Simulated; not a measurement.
# Ba2P2Zn2Sb2, PBE with spin-orbit coupling: a self-consistent calculation at fixed positions

Program: an electronic-structure code (development build), plane waves with its own PAW datasets. The cell is a known structure type with other elements put in, at an estimated volume. It was generated, and needn't be a real material.

## Input

Lengths are in Å, energies in eV and positions fractional. Keys for the starting density, mixing and convergence are left out.

```yaml
crystal:
  lattice:
    - [4.526585, 0.0, 0.0]
    - [0.0, 4.526585, 0.0]
    - [0.0, 0.0, 9.973317]
  atoms:
    - { symbol: Ba, position: [0.75, 0.75, 0.35079] }
    - { symbol: Ba, position: [0.25, 0.25, 0.64921] }
    - { symbol: P, position: [0.25, 0.75, 0.5] }
    - { symbol: P, position: [0.75, 0.25, 0.5] }
    - { symbol: Zn, position: [0.25, 0.75, 0.0] }
    - { symbol: Zn, position: [0.75, 0.25, 0.0] }
    - { symbol: Sb, position: [0.25, 0.25, 0.16604] }
    - { symbol: Sb, position: [0.75, 0.75, 0.83396] }
kpoints:
  mp_grid: { grid: [4, 4, 2], shift: [0.0, 0.0, 0.0] }
magnetization:
  noncollinear: true
  spin_orbit: true
scf:
  occupations: { method: fermi_dirac }
hamiltonian:
  pseudopotentials: { kind: paw_fr }
  xc: pbe
basis:
  ecutwfc: 420
```

## Result

- Free energy: -33031.7825 eV per cell, -4128.9728 eV per atom (its zero depends on the PAW datasets)
- Energy extrapolated to zero smearing: -33031.6986 eV per cell
- Valence electrons: 84
- k-points at the start of the run: 12
- Spin: spinor wavefunctions, with every site's spin moment under 0.01 μB

Electrons near each atom are the smooth valence density's integral over a sphere (radii in Å: Ba 1.40, P 1.39, Zn 1.40, Sb 1.40). The spheres may overlap, only waves up to 11 Å⁻¹ are summed, and the values aren't ionic charges.

| Atom | Electrons |
|---|---|
| Ba 1 | 7.64 |
| Ba 2 | 7.64 |
| P 3 | 4.52 |
| P 4 | 4.52 |
| Zn 5 | 11.11 |
| Zn 6 | 11.11 |
| Sb 7 | 13.10 |
| Sb 8 | 13.10 |

Long-wave Fourier components of the smooth valence density, as its integral over the cell times exp(-iG·r), in electrons:

| h k l | d, Å | Re | Im |
|---|---|---|---|
| 0 0 1 | 9.973 | 17.5 | 0.00 |
| 0 0 2 | 4.987 | 11.9 | 0.00 |
| 0 1 1 | 4.122 | -10.4 | 0.00 |
| 0 1 -1 | 4.122 | 10.4 | 0.00 |
| 1 0 1 | 4.122 | -10.4 | 0.00 |
| 1 0 -1 | 4.122 | 10.4 | 0.00 |
| 0 1 2 | 3.352 | -24.8 | 0.00 |
| 0 1 -2 | 3.352 | 24.8 | 0.00 |
| 1 0 2 | 3.352 | -24.8 | 0.00 |
| 1 0 -2 | 3.352 | 24.8 | 0.00 |
| 0 0 3 | 3.324 | 2.00 | 0.00 |
| 1 1 0 | 3.201 | -4.86 | 0.00 |
| 1 -1 0 | 3.201 | 4.86 | 0.00 |
| 1 1 1 | 3.048 | 8.38 | 0.00 |

This state isn't known to be the ground state.
